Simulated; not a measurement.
# B4Lu2, r2SCAN: a self-consistent calculation at fixed positions

Program: an electronic-structure code (development build), plane waves with its own PAW datasets. The cell is strained, with displaced atoms. It was generated, and needn't be a real material.

## Input

Lengths are in Å, energies in eV and positions fractional. Keys for the starting density, mixing and convergence are left out.

```yaml
crystal:
  lattice:
    - [3.266213, -0.003765, -3.716169]
    - [-1.628669, 2.801508, 0.006739]
    - [3.264494, 0.013021, 3.714665]
  atoms:
    - { symbol: B, position: [0.412249, 0.658833, 0.912781] }
    - { symbol: B, position: [0.934718, 0.656302, 0.421994] }
    - { symbol: B, position: [0.083377, 0.354202, 0.60335] }
    - { symbol: B, position: [0.568594, 0.30751, 0.068644] }
    - { symbol: Lu, position: [0.007436, 0.007746, 0.012473] }
    - { symbol: Lu, position: [0.493606, 0.982365, 0.489715] }
kpoints:
  mp_grid: { grid: [4, 6, 4], shift: [0.0, 0.0, 0.5] }
magnetization:
  spin_polarized: false
scf:
  occupations: { method: fermi_dirac }
  lower_state_search: "off"
hamiltonian:
  pseudopotentials: { kind: paw }
  xc: r2scan
basis:
  ecutwfc: 500
```

## Result

- Free energy: -30118.0476 eV per cell, -5019.6746 eV per atom (its zero depends on the PAW datasets)
- Energy extrapolated to zero smearing: -30118.0150 eV per cell
- Valence electrons: 62
- k-points at the start of the run: 48
- Spin: not polarised

Electrons near each atom are the smooth valence density's integral over a sphere (radii in Å: B 1.15, Lu 1.40). The spheres may overlap, only waves up to 11 Å⁻¹ are summed, and the values aren't ionic charges.

| Atom | Electrons |
|---|---|
| B 1 | 3.12 |
| B 2 | 2.99 |
| B 3 | 3.10 |
| B 4 | 3.01 |
| Lu 5 | 23.19 |
| Lu 6 | 23.18 |

Long-wave Fourier components of the smooth valence density, as the integral over the cell of the density times exp(-iG·r), in electrons:

| h k l | d, Å | Re | Im |
|---|---|---|---|
| 0 0 1 | 4.502 | 0.17 | -2.45 |
| 1 0 0 | 4.494 | 0.05 | -2.27 |
| 1 0 -1 | 3.715 | 31.1 | 0.05 |
| 1 -1 0 | 2.975 | -0.51 | 1.26 |
| 0 1 -1 | 2.966 | 0.23 | -0.27 |
| 1 0 1 | 2.825 | 30.2 | -0.33 |
| 1 -1 1 | 2.818 | 30.7 | -1.27 |
| 0 1 0 | 2.804 | 30.2 | 0.95 |
| 1 0 -2 | 2.270 | -0.19 | 3.02 |
| 2 0 -1 | 2.267 | -0.07 | -0.24 |
| 0 0 2 | 2.251 | 29.3 | -0.38 |
| 2 -1 0 | 2.248 | 29.2 | -1.08 |
| 2 0 0 | 2.247 | 29.7 | -0.18 |
| 1 -1 -1 | 2.243 | 29.5 | -0.78 |

This state isn't known to be the ground state.
